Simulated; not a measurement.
# Ge, a composed functional: a self-consistent calculation at fixed positions

Program: an electronic-structure code (development build), plane waves with its own PAW datasets. The system is an isolated atom, molecule or cluster in a periodic box.

## Input

Lengths are in Å, energies in eV and positions fractional. Keys for the starting density, mixing and convergence are left out.

```yaml
crystal:
  lattice:
    - [10.558738, 0.0, 0.0]
    - [0.0, 10.558738, 0.0]
    - [0.0, 0.0, 10.558738]
  atoms:
    - { symbol: Ge, position: [0.5, 0.5, 0.5], spin: 2.0 }
kpoints:
  mp_grid: { grid: [1, 1, 1], shift: [0, 0, 0] }
magnetization:
  spin_polarized: true
scf:
  occupations: { method: gaussian, width: 0.0337 }
hamiltonian:
  pseudopotentials: { kind: paw }
  xc: { exchange: pbe, correlation: pbe, exx: { coeff: 0.19 } }
basis:
  ecutwfc: 420
```

## Result

- Free energy: -4291.9141 eV per cell, -4291.9141 eV per atom (its zero depends on the PAW datasets)
- Energy extrapolated to zero smearing: -4291.9141 eV per cell
- Valence electrons: 14
- k-points at the start of the run: 1
- Spin: collinear
- Total spin moment of the cell: about 2.0 μB

Electrons near each atom are the smooth valence density's integral over a sphere (radii in Å: Ge 1.40). The spheres may overlap, only waves up to 11 Å⁻¹ are summed, and the values aren't ionic charges. The spin moments are the program's own, from other spheres that don't overlap.

| Atom | Electrons | Spin moment, μB |
|---|---|---|
| Ge 1 | 12.33 | 2.00 |

Long-wave Fourier components of the smooth valence density, as its integral over the cell times exp(-iG·r), in electrons:

| h k l | d, Å | Re | Im |
|---|---|---|---|
| 0 0 1 | 10.559 | -13.4 | 0.00 |
| 0 1 0 | 10.559 | -13.4 | 0.00 |
| 1 0 0 | 10.559 | -13.4 | 0.00 |
| 0 1 1 | 7.466 | 13.0 | 0.00 |
| 0 1 -1 | 7.466 | 12.8 | 0.00 |
| 1 0 1 | 7.466 | 13.0 | 0.00 |
| 1 0 -1 | 7.466 | 12.8 | 0.00 |
| 1 1 0 | 7.466 | 13.0 | 0.00 |
| 1 -1 0 | 7.466 | 12.8 | 0.00 |
| 1 1 1 | 6.096 | -12.7 | 0.00 |
| 1 1 -1 | 6.096 | -12.4 | 0.00 |
| 1 -1 1 | 6.096 | -12.4 | 0.00 |
| 1 -1 -1 | 6.096 | -12.4 | 0.00 |
| 0 0 2 | 5.279 | 12.0 | 0.00 |

This state isn't known to be the ground state.
